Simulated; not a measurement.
# Mg3NF3Ti6Ag2, r2SCAN: a self-consistent calculation at fixed positions

Program: an electronic-structure code (development build), plane waves with its own PAW datasets. The cell is a stack of two films. It was generated, and needn't be a real material.

## Input

Lengths are in Å, energies in eV and positions fractional. Keys for the starting density, mixing and convergence are left out.

```yaml
crystal:
  lattice:
    - [4.229571, 0.027921, -0.073563]
    - [-0.027921, -4.232028, -0.052898]
    - [-0.224869, 0.161701, 13.031621]
  atoms:
    - { symbol: Mg, position: [0.050105, 0.976837, 0.102503] }
    - { symbol: Mg, position: [0.010133, 0.520819, 0.244021] }
    - { symbol: Mg, position: [0.525169, 0.958854, 0.245658] }
    - { symbol: "N", position: [0.017759, 0.996166, 0.272627] }
    - { symbol: F, position: [0.486234, 0.498987, 0.252971] }
    - { symbol: F, position: [0.518633, 0.01363, 0.065991] }
    - { symbol: F, position: [0.992328, 0.492172, 0.075414] }
    - { symbol: Ti, position: [0.353845, 0.146912, 0.572817] }
    - { symbol: Ti, position: [0.388319, 0.143381, 0.859213] }
    - { symbol: Ti, position: [0.854121, 0.584033, 0.578516] }
    - { symbol: Ti, position: [0.936971, 0.64757, 0.897711] }
    - { symbol: Ag, position: [0.873765, 0.146072, 0.430981] }
    - { symbol: Ag, position: [0.846532, 0.163534, 0.732057] }
    - { symbol: Ti, position: [0.324195, 0.657905, 0.430432] }
    - { symbol: Ti, position: [0.383413, 0.686495, 0.738645] }
kpoints:
  mp_grid: { grid: [4, 4, 2], shift: [0.0, 0.0, 0.5] }
magnetization:
  spin_polarized: false
scf:
  occupations: { method: fermi_dirac }
  lower_state_search: "off"
hamiltonian:
  pseudopotentials: { kind: paw }
  xc: r2scan
basis:
  ecutwfc: 500
```

## Result

- Free energy: -38829.8615 eV per cell, -2588.6574 eV per atom (its zero depends on the PAW datasets)
- Energy extrapolated to zero smearing: -38829.6232 eV per cell
- Valence electrons: 166
- k-points at the start of the run: 16
- Spin: not polarised

Electrons near each atom are the smooth valence density's integral over a sphere (radii in Å: Mg 1.40, N 1.02, F 0.96, Ti 1.40, Ag 1.40). The spheres may overlap, only waves up to 11 Å⁻¹ are summed, and the values aren't ionic charges.

| Atom | Electrons |
|---|---|
| Mg 1 | 9.24 |
| Mg 2 | 9.50 |
| Mg 3 | 9.46 |
| N 4 | 4.89 |
| F 5 | 6.80 |
| F 6 | 6.71 |
| F 7 | 6.74 |
| Ti 8 | 10.82 |
| Ti 9 | 10.85 |
| Ti 10 | 10.82 |
| Ti 11 | 10.62 |
| Ag 12 | 18.33 |
| Ag 13 | 18.34 |
| Ti 14 | 10.78 |
| Ti 15 | 10.89 |

Long-wave Fourier components of the smooth valence density, as its integral over the cell times exp(-iG·r), in electrons:

| h k l | d, Å | Re | Im |
|---|---|---|---|
| 0 0 1 | 13.023 | -14.3 | 1.03 |
| 0 0 2 | 6.511 | -14.3 | 0.79 |
| 0 0 3 | 4.341 | -13.1 | -9.71 |
| 0 1 0 | 4.231 | 12.5 | -8.28 |
| 1 0 0 | 4.227 | 16.0 | 5.08 |
| 1 0 -1 | 4.063 | 5.63 | -1.19 |
| 0 1 -1 | 4.054 | -5.65 | 8.90 |
| 0 1 1 | 3.994 | 10.9 | 8.82 |
| 1 0 1 | 3.980 | -2.79 | -9.26 |
| 1 0 -2 | 3.603 | 7.88 | -0.51 |
| 0 1 -2 | 3.589 | -0.30 | 1.13 |
| 0 1 2 | 3.507 | 0.71 | -1.91 |
| 1 0 2 | 3.490 | 9.39 | -4.23 |
| 0 0 4 | 3.256 | 12.2 | -0.35 |

This state isn't known to be the ground state.
